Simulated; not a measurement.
# Mg2Ti2O6, a composed functional: a self-consistent calculation at fixed positions

Program: an electronic-structure code (development build), plane waves with its own PAW datasets. The cell is a slab in vacuum. It was generated, and needn't be a real material.

## Input

Lengths are in Å, energies in eV and positions fractional. Keys for the starting density, mixing and convergence are left out.

```yaml
crystal:
  lattice:
    - [5.041642, 0.0, 0.0]
    - [0.026, 5.490526, 0.0]
    - [0.0, 0.0, 20.03325546]
  atoms:
    - { symbol: Mg, position: [0.684293, 0.35196, 0.53410827], spin: 0.0 }
    - { symbol: Mg, position: [0.711423, 0.962381, 0.4242945], spin: 0.0 }
    - { symbol: Ti, position: [0.213535, 0.463815, 0.42823239], spin: 1.0 }
    - { symbol: Ti, position: [0.176631, 0.861448, 0.5351263], spin: 1.0 }
    - { symbol: O, position: [0.052248, 0.840542, 0.44876428], spin: 0.0 }
    - { symbol: O, position: [0.034983, 0.124888, 0.57142882], spin: 0.0 }
    - { symbol: O, position: [0.522208, 0.995259, 0.51755735], spin: 0.0 }
    - { symbol: O, position: [0.305384, 0.511925, 0.51644407], spin: 0.0 }
    - { symbol: O, position: [0.91641, 0.641949, 0.57570551], spin: 0.0 }
    - { symbol: O, position: [0.848836, 0.327204, 0.43457908], spin: 0.0 }
kpoints:
  mp_grid: { grid: [4, 4, 1], shift: [0.0, 0.5, 0.0] }
magnetization:
  spin_polarized: true
scf:
  occupations: { method: gaussian, width: 0.0277 }
hamiltonian:
  pseudopotentials: { kind: paw }
  xc: { exchange: slater, correlation: pbe }
efield:
  axis: 3
  dipole_correction: true
basis:
  ecutwfc: 420
```

## Result

- Free energy: -11917.7129 eV per cell, -1191.7713 eV per atom (its zero depends on the PAW datasets)
- Energy extrapolated to zero smearing: -11917.7127 eV per cell
- Valence electrons: 80
- k-points at the start of the run: 8
- Spin: collinear
- Total spin moment of the cell: about 0.0 μB

Electrons near each atom are the smooth valence density's integral over a sphere (radii in Å: Mg 1.40, Ti 1.40, O 0.95). The spheres may overlap, only waves up to 11 Å⁻¹ are summed, and the values aren't ionic charges. The spin moments are the program's own, from other spheres that don't overlap.

| Atom | Electrons | Spin moment, μB |
|---|---|---|
| Mg 1 | 9.13 | 0.00 |
| Mg 2 | 9.27 | 0.01 |
| Ti 3 | 11.06 | 0.33 |
| Ti 4 | 12.30 | 0.05 |
| O 5 | 5.64 | 0.00 |
| O 6 | 5.52 | -0.26 |
| O 7 | 5.57 | -0.04 |
| O 8 | 5.59 | -0.09 |
| O 9 | 5.41 | -0.60 |
| O 10 | 5.52 | -0.03 |

Long-wave Fourier components of the smooth valence density, as its integral over the cell times exp(-iG·r), in electrons:

| h k l | d, Å | Re | Im |
|---|---|---|---|
| 0 0 1 | 20.033 | -74.3 | -2.51 |
| 0 0 2 | 10.017 | 58.7 | 3.62 |
| 0 0 3 | 6.678 | -37.3 | -2.58 |
| 0 1 0 | 5.490 | 1.01 | 1.16 |
| 0 1 1 | 5.295 | -2.10 | -0.29 |
| 0 1 -1 | 5.295 | -0.03 | -2.08 |
| 1 0 0 | 5.042 | 12.5 | -1.97 |
| 0 0 4 | 5.008 | 15.1 | -0.58 |
| 1 0 1 | 4.889 | -9.88 | 3.34 |
| 1 0 -1 | 4.889 | -11.6 | 1.27 |
| 0 1 2 | 4.815 | 2.86 | -0.31 |
| 0 1 -2 | 4.815 | -0.50 | 2.83 |
| 1 0 2 | 4.503 | 4.42 | -4.58 |
| 1 0 -2 | 4.503 | 7.69 | -1.84 |

This state isn't known to be the ground state.
